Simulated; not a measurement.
# ClZr3N3, a composed functional: a self-consistent calculation at fixed positions

Program: an electronic-structure code (development build), plane waves with its own PAW datasets. The system is an isolated atom, molecule or cluster in a periodic box.

## Input

Lengths are in Å, energies in eV and positions fractional. Keys for the starting density, mixing and convergence are left out.

```yaml
crystal:
  lattice:
    - [14.082796, 0.0, 0.0]
    - [0.0, 14.082796, 0.0]
    - [0.0, 0.0, 14.082796]
  atoms:
    - { symbol: Cl, position: [0.5, 0.5, 0.5] }
    - { symbol: Zr, position: [0.370653958, 0.574677933, 0.630965383] }
    - { symbol: "N", position: [0.5, 0.649355866, 0.650894897] }
    - { symbol: Zr, position: [0.629346042, 0.574677933, 0.630965383] }
    - { symbol: "N", position: [0.370653958, 0.425322067, 0.650894897] }
    - { symbol: "N", position: [0.629346042, 0.425322067, 0.650894897] }
    - { symbol: Zr, position: [0.5, 0.350644134, 0.630965383] }
kpoints:
  mp_grid: { grid: [1, 1, 1], shift: [0.0, 0.0, 0.0] }
magnetization:
  spin_polarized: false
scf:
  occupations: { method: gaussian, width: 0.0758 }
  lower_state_search: "off"
hamiltonian:
  pseudopotentials: { kind: paw }
  xc: { exchange: r2scan, correlation: pbesol }
basis:
  ecutwfc: 500
```

## Result

- Free energy: -14845.7823 eV per cell, -2120.8260 eV per atom (its zero depends on the PAW datasets)
- Energy extrapolated to zero smearing: -14845.7270 eV per cell
- Valence electrons: 58
- k-points at the start of the run: 1
- Spin: not polarised

Electrons near each atom are the smooth valence density's integral over a sphere (radii in Å: Cl 1.28, Zr 1.40, N 1.02). The spheres may overlap, only waves up to 11 Å⁻¹ are summed, and the values aren't ionic charges.

| Atom | Electrons |
|---|---|
| Cl 1 | 6.24 |
| Zr 2 | 9.91 |
| N 3 | 4.73 |
| Zr 4 | 9.91 |
| N 5 | 4.73 |
| N 6 | 4.73 |
| Zr 7 | 9.92 |

Long-wave Fourier components of the smooth valence density, as its integral over the cell times exp(-iG·r), in electrons:

| h k l | d, Å | Re | Im |
|---|---|---|---|
| 0 0 1 | 14.083 | -38.9 | 37.2 |
| 0 1 0 | 14.083 | -45.8 | 0.55 |
| 1 0 0 | 14.083 | -45.8 | 0.00 |
| 0 1 1 | 9.958 | 30.8 | -29.0 |
| 0 1 -1 | 9.958 | 31.5 | 28.1 |
| 1 0 1 | 9.958 | 31.1 | -28.6 |
| 1 0 -1 | 9.958 | 31.1 | 28.6 |
| 1 1 0 | 9.958 | 35.6 | 0.89 |
| 1 -1 0 | 9.958 | 35.6 | -0.89 |
| 1 1 1 | 8.131 | -25.1 | 20.5 |
| 1 1 -1 | 8.131 | -24.1 | -22.0 |
| 1 -1 1 | 8.131 | -24.1 | 22.0 |
| 1 -1 -1 | 8.131 | -25.1 | -20.5 |
| 0 0 2 | 7.041 | -0.58 | -43.9 |

This state isn't known to be the ground state.
